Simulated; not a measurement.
# Cs2O4H6, PBE: a self-consistent calculation at fixed positions

Program: an electronic-structure code (development build), plane waves with its own PAW datasets. The cell is a slab in vacuum. It was generated, and needn't be a real material.

## Input

Lengths are in Å, energies in eV and positions fractional. Keys for the starting density, mixing and convergence are left out.

```yaml
crystal:
  lattice:
    - [6.380329, 0.0, 0.0]
    - [3.219419, 7.879145, 0.0]
    - [0.0, 0.0, 19.51295556]
  atoms:
    - { symbol: Cs, position: [0.553034, 0.740486, 0.55804903] }
    - { symbol: Cs, position: [0.055604, 0.254647, 0.48281938] }
    - { symbol: O, position: [0.626104, 0.100409, 0.4793609] }
    - { symbol: O, position: [0.143798, 0.590808, 0.56439198] }
    - { symbol: O, position: [0.004462, 0.915636, 0.55118378] }
    - { symbol: O, position: [0.455702, 0.428802, 0.47497261] }
    - { symbol: H, position: [0.550888, 0.258736, 0.47496729] }
    - { symbol: H, position: [0.056429, 0.756861, 0.56304021] }
    - { symbol: H, position: [0.816316, 0.990227, 0.52060337] }
    - { symbol: H, position: [0.552248, 0.505003, 0.4445549] }
    - { symbol: H, position: [0.561521, 0.004747, 0.43560802] }
    - { symbol: H, position: [0.30105, 0.488919, 0.52856265] }
kpoints:
  mp_grid: { grid: [3, 3, 1], shift: [0.5, 0.5, 0.0] }
magnetization:
  spin_polarized: false
scf:
  occupations: { method: fermi_dirac }
  lower_state_search: "off"
hamiltonian:
  pseudopotentials: { kind: paw }
  xc: pbe
efield:
  axis: 3
  dipole_correction: true
  amplitude: -0.216
basis:
  ecutwfc: 420
```

## Result

- Free energy: -13704.5735 eV per cell, -1142.0478 eV per atom (its zero depends on the PAW datasets)
- Energy extrapolated to zero smearing: -13704.5530 eV per cell
- Valence electrons: 48
- k-points at the start of the run: 5
- Spin: not polarised

Electrons near each atom are the smooth valence density's integral over a sphere (radii in Å: Cs 1.40, O 0.95, H 0.66). The spheres may overlap, only waves up to 11 Å⁻¹ are summed, and the values aren't ionic charges.

| Atom | Electrons |
|---|---|
| Cs 1 | 6.67 |
| Cs 2 | 6.67 |
| O 3 | 5.58 |
| O 4 | 5.60 |
| O 5 | 5.60 |
| O 6 | 5.64 |
| H 7 | 0.68 |
| H 8 | 0.67 |
| H 9 | 0.62 |
| H 10 | 0.64 |
| H 11 | 0.53 |
| H 12 | 0.65 |

Long-wave Fourier components of the smooth valence density, as its integral over the cell times exp(-iG·r), in electrons:

| h k l | d, Å | Re | Im |
|---|---|---|---|
| 0 0 1 | 19.513 | -45.4 | 4.72 |
| 0 0 2 | 9.757 | 38.5 | -8.08 |
| 0 1 0 | 7.879 | -1.11 | 0.29 |
| 0 1 1 | 7.306 | -5.93 | 0.19 |
| 0 1 -1 | 7.306 | 7.73 | 0.88 |
| 0 0 3 | 6.504 | -28.7 | 9.21 |
| 0 1 2 | 6.130 | 12.0 | -2.26 |
| 0 1 -2 | 6.130 | -12.7 | -3.20 |
| 1 1 0 | 5.922 | 5.11 | 9.28 |
| 1 0 0 | 5.906 | -1.23 | -2.01 |
| 1 1 1 | 5.666 | -5.64 | -8.30 |
| 1 1 -1 | 5.666 | -4.25 | -9.57 |
| 1 0 1 | 5.653 | 2.90 | 4.63 |
| 1 0 -1 | 5.653 | -0.24 | -1.14 |

This state isn't known to be the ground state.
